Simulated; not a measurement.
# Si2Na6Se6, r2SCAN: a self-consistent calculation at fixed positions

Program: an electronic-structure code (development build), plane waves with its own PAW datasets. The cell is a known structure type with other elements put in, at an estimated volume. It was generated, and needn't be a real material.

## Input

Lengths are in Å, energies in eV and positions fractional. Keys for the starting density, mixing and convergence are left out.

```yaml
crystal:
  lattice:
    - [0.0, 7.101773, 0.0]
    - [6.315825, -3.550887, 0.0]
    - [-2.085368, 3.550887, -7.896375]
  atoms:
    - { symbol: Si, position: [0.9217, 0.75, 0.75] }
    - { symbol: Si, position: [0.0783, 0.25, 0.25] }
    - { symbol: Na, position: [0.61623, 0.30978, 0.5043] }
    - { symbol: Na, position: [0.81075, 0.19022, 0.9957] }
    - { symbol: Na, position: [0.38377, 0.69022, 0.4957] }
    - { symbol: Na, position: [0.18925, 0.80978, 0.0043] }
    - { symbol: Se, position: [0.64347, 0.75, 0.75] }
    - { symbol: Se, position: [0.35653, 0.25, 0.25] }
    - { symbol: Na, position: [0.5, 0.5, 0.0] }
    - { symbol: Na, position: [0.0, 0.0, 0.5] }
    - { symbol: Se, position: [0.1934, 0.01779, 0.74679] }
    - { symbol: Se, position: [0.9224, 0.48221, 0.75321] }
    - { symbol: Se, position: [0.8066, 0.98221, 0.25321] }
    - { symbol: Se, position: [0.0776, 0.51779, 0.24679] }
kpoints:
  mp_grid: { grid: [3, 3, 3], shift: [0.0, 0.0, 0.0] }
magnetization:
  spin_polarized: false
scf:
  occupations: { method: fermi_dirac }
  lower_state_search: "off"
hamiltonian:
  pseudopotentials: { kind: paw }
  xc: r2scan
basis:
  ecutwfc: 500
```

## Result

- Free energy: -43085.4460 eV per cell, -3077.5319 eV per atom (its zero depends on the PAW datasets)
- Energy extrapolated to zero smearing: -43085.3875 eV per cell
- Valence electrons: 158
- k-points at the start of the run: 10
- Spin: not polarised

Electrons near each atom are the smooth valence density's integral over a sphere (radii in Å: Si 1.40, Na 1.40, Se 1.40). The spheres may overlap, only waves up to 11 Å⁻¹ are summed, and the values aren't ionic charges.

| Atom | Electrons |
|---|---|
| Si 1 | 5.16 |
| Si 2 | 5.16 |
| Na 3 | 8.21 |
| Na 4 | 8.21 |
| Na 5 | 8.21 |
| Na 6 | 8.21 |
| Se 7 | 15.41 |
| Se 8 | 15.41 |
| Na 9 | 8.23 |
| Na 10 | 8.23 |
| Se 11 | 15.42 |
| Se 12 | 15.42 |
| Se 13 | 15.42 |
| Se 14 | 15.42 |

Long-wave Fourier components of the smooth valence density, as its integral over the cell times exp(-iG·r), in electrons:

| h k l | d, Å | Re | Im |
|---|---|---|---|
| 1 0 0 | 5.987 | 16.8 | 0.00 |
| 1 -1 1 | 5.987 | 16.8 | 0.00 |
| 0 1 -1 | 5.567 | 21.4 | 0.00 |
| 1 0 1 | 5.489 | -10.0 | 0.00 |
| 1 -1 0 | 5.489 | 10.0 | 0.00 |
| 0 1 1 | 4.326 | -29.1 | 0.00 |
| 1 0 -1 | 4.277 | 12.9 | 0.00 |
| 1 -1 2 | 4.277 | -12.9 | 0.00 |
| 0 0 2 | 3.948 | -36.1 | 0.00 |
| 1 0 2 | 3.765 | -25.2 | 0.00 |
| 1 -1 -1 | 3.765 | -25.2 | 0.00 |
| 1 1 0 | 3.622 | 6.04 | 0.00 |
| 1 -2 1 | 3.622 | -6.04 | 0.00 |
| 2 -1 1 | 3.551 | -7.02 | 0.00 |

This state isn't known to be the ground state.
